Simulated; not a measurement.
# W2Li2O8Ni, LDA: a self-consistent calculation at fixed positions

Program: an electronic-structure code (development build), plane waves with its own PAW datasets. The cell is a slab in vacuum. It was generated, and needn't be a real material. It carries a charge of +2 e.

## Input

Lengths are in Å, energies in eV and positions fractional. Keys for the starting density, mixing and convergence are left out.

```yaml
crystal:
  lattice:
    - [5.040497, 0.0, 0.0]
    - [-2.223973, -9.238214, 0.0]
    - [0.0, 0.0, 15.683304]
  atoms:
    - { symbol: W, position: [0.108328, 0.944781, 0.119114] }
    - { symbol: W, position: [0.478828, 0.739131, 0.176501] }
    - { symbol: Li, position: [0.878335, 0.515083, 0.110963] }
    - { symbol: Li, position: [0.710497, 0.174006, 0.18534] }
    - { symbol: O, position: [0.957135, 0.95477, 0.01792] }
    - { symbol: O, position: [0.899693, 0.275498, 0.082577] }
    - { symbol: O, position: [0.330943, 0.115498, 0.133921] }
    - { symbol: O, position: [0.267948, 0.557238, 0.161534] }
    - { symbol: O, position: [0.515357, 0.395212, 0.029926] }
    - { symbol: O, position: [0.355744, 0.829021, 0.073044] }
    - { symbol: O, position: [0.789728, 0.964336, 0.18677] }
    - { symbol: O, position: [0.790895, 0.710003, 0.105258] }
    - { symbol: Ni, position: [0.287347, 0.332257, 0.150762] }
kpoints:
  mp_grid: { grid: [4, 2, 1], shift: [0.0, 0.0, 0.0] }
magnetization:
  spin_polarized: false
scf:
  occupations: { method: fermi_dirac }
  lower_state_search: "off"
hamiltonian:
  pseudopotentials: { kind: paw }
  xc: lda
total_charge: 2
basis:
  ecutwfc: 420
```

## Result

- Free energy: -30854.5152 eV per cell, -2373.4242 eV per atom (its zero depends on the PAW datasets)
- Energy extrapolated to zero smearing: -30854.2886 eV per cell
- Valence electrons: 98
- k-points at the start of the run: 6
- Spin: not polarised

Electrons near each atom are the smooth valence density's integral over a sphere (radii in Å: W 1.40, Li 1.40, O 0.95, Ni 1.38). The spheres may overlap, only waves up to 11 Å⁻¹ are summed, and the values aren't ionic charges.

| Atom | Electrons |
|---|---|
| W 1 | 13.42 |
| W 2 | 12.49 |
| Li 3 | 2.80 |
| Li 4 | 2.89 |
| O 5 | 5.46 |
| O 6 | 5.21 |
| O 7 | 5.71 |
| O 8 | 5.62 |
| O 9 | 5.06 |
| O 10 | 5.53 |
| O 11 | 5.57 |
| O 12 | 5.46 |
| Ni 13 | 16.98 |

Long-wave Fourier components of the smooth valence density, as the integral over the cell of the density times exp(-iG·r), in electrons:

| h k l | d, Å | Re | Im |
|---|---|---|---|
| 0 0 1 | 15.683 | 65.3 | -64.8 |
| 0 1 0 | 9.238 | 7.21 | 2.19 |
| 0 1 1 | 7.960 | 7.61 | -3.02 |
| 0 1 -1 | 7.960 | 3.33 | 3.63 |
| 0 0 2 | 7.842 | -1.23 | -75.9 |
| 0 1 2 | 5.978 | 3.00 | -5.58 |
| 0 1 -2 | 5.978 | 2.04 | 1.90 |
| 0 0 3 | 5.228 | -42.6 | -35.0 |
| 1 0 0 | 4.901 | -4.24 | -18.1 |
| 1 -1 0 | 4.821 | 23.2 | 7.83 |
| 1 0 1 | 4.678 | -14.4 | -5.05 |
| 1 0 -1 | 4.678 | 15.2 | -16.9 |
| 0 2 0 | 4.619 | -6.38 | 20.9 |
| 1 -1 1 | 4.609 | 26.7 | -15.0 |

This state isn't known to be the ground state. Spin polarisation was switched off, and a magnetic state may lie much lower.
